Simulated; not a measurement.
# O3Sn2K2, PBEsol: a self-consistent calculation at fixed positions

Program: an electronic-structure code (development build), plane waves with its own PAW datasets. The cell is strained, with displaced atoms. It was generated, and needn't be a real material.

## Input

Lengths are in Å, energies in eV and positions fractional. Keys for the starting density, mixing and convergence are left out.

```yaml
crystal:
  lattice:
    - [3.069966, 1.601275, 4.990976]
    - [-2.960239, 1.557094, 4.938062]
    - [0.016601, -3.50533, 5.090377]
  atoms:
    - { symbol: O, position: [0.975306, 0.004759, 0.497283] }
    - { symbol: O, position: [0.502064, 0.948884, 0.010993] }
    - { symbol: O, position: [0.019216, 0.507146, 0.974217] }
    - { symbol: Sn, position: [0.202112, 0.234968, 0.281697] }
    - { symbol: Sn, position: [0.732779, 0.771972, 0.797686] }
    - { symbol: K, position: [0.979792, 0.033795, 0.994419] }
    - { symbol: K, position: [0.537601, 0.49816, 0.479072] }
kpoints:
  mp_grid: { grid: [4, 4, 4], shift: [0.0, 0.0, 0.5] }
magnetization:
  spin_polarized: false
scf:
  occupations: { method: fermi_dirac }
  lower_state_search: "off"
hamiltonian:
  pseudopotentials: { kind: paw }
  xc: pbesol
basis:
  ecutwfc: 420
```

## Result

- Free energy: -16614.4749 eV per cell, -2373.4964 eV per atom (its zero depends on the PAW datasets)
- Energy extrapolated to zero smearing: -16614.4748 eV per cell
- Valence electrons: 64
- k-points at the start of the run: 32
- Spin: not polarised

Electrons near each atom are the smooth valence density's integral over a sphere (radii in Å: O 0.95, Sn 1.40, K 1.40). The spheres may overlap, only waves up to 11 Å⁻¹ are summed, and the values aren't ionic charges.

| Atom | Electrons |
|---|---|
| O 1 | 5.77 |
| O 2 | 5.84 |
| O 3 | 5.63 |
| Sn 4 | 12.48 |
| Sn 5 | 13.32 |
| K 6 | 7.83 |
| K 7 | 7.85 |

Long-wave Fourier components of the smooth valence density, as its integral over the cell times exp(-iG·r), in electrons:

| h k l | d, Å | Re | Im |
|---|---|---|---|
| 1 1 1 | 5.002 | -22.0 | -1.45 |
| 1 0 0 | 4.916 | 7.55 | 3.18 |
| 0 0 1 | 4.883 | 6.56 | -0.45 |
| 0 1 0 | 4.813 | 7.44 | 0.30 |
| 1 0 1 | 4.326 | -12.9 | 1.01 |
| 0 1 1 | 4.304 | -12.4 | 5.91 |
| 1 1 0 | 4.115 | -12.0 | -5.63 |
| 1 1 2 | 3.089 | 20.8 | -5.52 |
| 2 1 1 | 3.033 | 20.6 | 1.08 |
| 1 -1 0 | 3.014 | 21.3 | 6.78 |
| 1 2 1 | 2.977 | 20.9 | -6.12 |
| 1 0 -1 | 2.972 | 19.5 | 3.57 |
| 0 1 -1 | 2.933 | 20.6 | 4.68 |
| 2 1 2 | 2.639 | 9.19 | 2.55 |

This state isn't known to be the ground state.
